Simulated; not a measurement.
# FeCoRhMn, PBE: a self-consistent calculation at fixed positions

Program: an electronic-structure code (development build), plane waves with its own PAW datasets. The cell is a known structure type with other elements put in, at an estimated volume, with no exact symmetry. It was generated, and needn't be a real material.

## Input

Lengths are in Å, energies in eV and positions fractional. Keys for the starting density, mixing and convergence are left out.

```yaml
crystal:
  lattice:
    - [0.00496757, 2.88071594, 3.00573908]
    - [2.87698463, -0.13421207, 3.10953692]
    - [2.97210579, 2.9140521, -0.01265679]
  atoms:
    - { symbol: Fe, position: [0.988397964, 0.031311236, 0.991587608], spin: 3.46, spin_axis: [0.0, 0.0, 1.0] }
    - { symbol: Co, position: [0.269889329, 0.245759124, 0.240915897], spin: 2.59, spin_axis: [0.86603, 0.0, -0.5] }
    - { symbol: Rh, position: [0.476124437, 0.488726188, 0.518834627] }
    - { symbol: Mn, position: [0.741552462, 0.760376227, 0.743650713], spin: 3.89, spin_axis: [-0.86603, 0.0, -0.5] }
kpoints:
  mp_grid: { grid: [5, 5, 5], shift: [0.0, 0.0, 0.5] }
magnetization:
  noncollinear: true
  spin_orbit: false
scf:
  occupations: { method: fermi_dirac }
hamiltonian:
  pseudopotentials: { kind: paw }
  xc: pbe
basis:
  ecutwfc: 420
```

## Result

The moments were held by a constraint that the input above leaves out: spin_locking {"lock_directions": true}.

- Free energy: -19907.5339 eV per cell, -4976.8835 eV per atom (its zero depends on the PAW datasets)
- Energy extrapolated to zero smearing: -19907.4279 eV per cell
- Valence electrons: 65
- k-points at the start of the run: 63
- Spin: spinor wavefunctions
- Total spin moment of the cell: about (-1.4, 0.0, -0.1) μB

Electrons near each atom are the smooth valence density's integral over a sphere (radii in Å: Fe 1.40, Co 1.39, Rh 1.40, Mn 1.40). The spheres may overlap, only waves up to 11 Å⁻¹ are summed, and the values aren't ionic charges. The spin moments are the program's own, under a smooth weight round each atom that overlaps its neighbours', so an atom can show some of a neighbour's spin and they needn't add up to the total.

| Atom | Electrons | Spin moment (x, y, z), μB |
|---|---|---|
| Fe 1 | 15.66 | -0.03, 0.00, 2.38 |
| Co 2 | 16.73 | 1.25, 0.00, -0.72 |
| Rh 3 | 16.43 | 0.02, 0.00, -0.26 |
| Mn 4 | 14.58 | -2.55, 0.00, -1.47 |

Long-wave Fourier components of the smooth valence density, as its integral over the cell times exp(-iG·r), in electrons:

| h k l | d, Å | Re | Im |
|---|---|---|---|
| 0 1 0 | 3.498 | 1.24 | -5.49 |
| 0 0 1 | 3.494 | 0.74 | -0.11 |
| 1 1 1 | 3.391 | 1.30 | 0.12 |
| 1 0 0 | 3.389 | -1.74 | -2.98 |
| 1 1 0 | 3.062 | -1.08 | 2.35 |
| 1 0 1 | 2.962 | -0.90 | 1.66 |
| 0 1 1 | 2.923 | -1.00 | -2.90 |
| 0 1 -1 | 2.181 | 34.5 | -1.99 |
| 1 2 1 | 2.116 | 33.5 | -1.53 |
| 1 0 -1 | 2.113 | 33.4 | 0.38 |
| 1 -1 0 | 2.081 | 32.8 | 2.30 |
| 2 1 1 | 2.080 | 32.9 | 0.77 |
| 1 1 2 | 2.080 | 33.3 | 0.41 |
| 1 2 0 | 1.858 | 1.87 | -2.14 |
